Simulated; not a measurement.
# F2Ba2S2Pd, BLYP: a self-consistent calculation at fixed positions

Program: an electronic-structure code (development build), plane waves with its own PAW datasets. The cell is a known structure type with other elements put in, at an estimated volume. It was generated, and needn't be a real material.

## Input

Lengths are in Å, energies in eV and positions fractional. Keys for the starting density, mixing and convergence are left out.

```yaml
crystal:
  lattice:
    - [0.0, 4.43419063, 0.0]
    - [4.43419063, 0.0, 0.0]
    - [2.21709582, 2.21709582, -7.52236854]
  atoms:
    - { symbol: F, position: [0.75, 0.25, 0.5] }
    - { symbol: F, position: [0.25, 0.75, 0.5] }
    - { symbol: Ba, position: [0.3652, 0.3652, 0.2696] }
    - { symbol: Ba, position: [0.6348, 0.6348, 0.7304] }
    - { symbol: S, position: [0.5, 0.0, 0.0] }
    - { symbol: S, position: [0.0, 0.5, 0.0] }
    - { symbol: Pd, position: [0.0, 0.0, 0.0] }
kpoints:
  mp_grid: { grid: [4, 4, 3], shift: [0.0, 0.0, 0.0] }
magnetization:
  spin_polarized: false
scf:
  occupations: { method: fermi_dirac }
  lower_state_search: "off"
hamiltonian:
  pseudopotentials: { kind: paw }
  xc: blyp
basis:
  ecutwfc: 420
```

## Result

- Free energy: -22368.0015 eV per cell, -3195.4288 eV per atom (its zero depends on the PAW datasets)
- Energy extrapolated to zero smearing: -22367.9465 eV per cell
- Valence electrons: 64
- k-points at the start of the run: 17
- Spin: not polarised

Electrons near each atom are the smooth valence density's integral over a sphere (radii in Å: F 0.96, Ba 1.40, S 1.32, Pd 1.40). The spheres may overlap, only waves up to 11 Å⁻¹ are summed, and the values aren't ionic charges.

| Atom | Electrons |
|---|---|
| F 1 | 6.67 |
| F 2 | 6.67 |
| Ba 3 | 7.40 |
| Ba 4 | 7.40 |
| S 5 | 5.78 |
| S 6 | 5.78 |
| Pd 7 | 17.85 |

Long-wave Fourier components of the smooth valence density, as its integral over the cell times exp(-iG·r), in electrons:

| h k l | d, Å | Re | Im |
|---|---|---|---|
| 0 0 1 | 7.522 | 11.6 | 0.00 |
| 0 1 0 | 4.253 | 6.75 | 0.00 |
| 0 1 1 | 4.253 | 6.75 | 0.00 |
| 1 0 0 | 4.253 | 6.75 | 0.00 |
| 1 0 1 | 4.253 | 6.75 | 0.00 |
| 0 0 2 | 3.761 | 23.6 | 0.00 |
| 0 1 2 | 3.322 | 19.2 | 0.00 |
| 0 1 -1 | 3.322 | 19.2 | 0.00 |
| 1 0 2 | 3.322 | 19.2 | 0.00 |
| 1 0 -1 | 3.322 | 19.2 | 0.00 |
| 1 1 1 | 3.135 | 2.26 | 0.00 |
| 1 -1 0 | 3.135 | 2.26 | 0.00 |
| 1 1 0 | 2.894 | 16.3 | 0.00 |
| 1 1 2 | 2.894 | 16.3 | 0.00 |

This state isn't known to be the ground state.
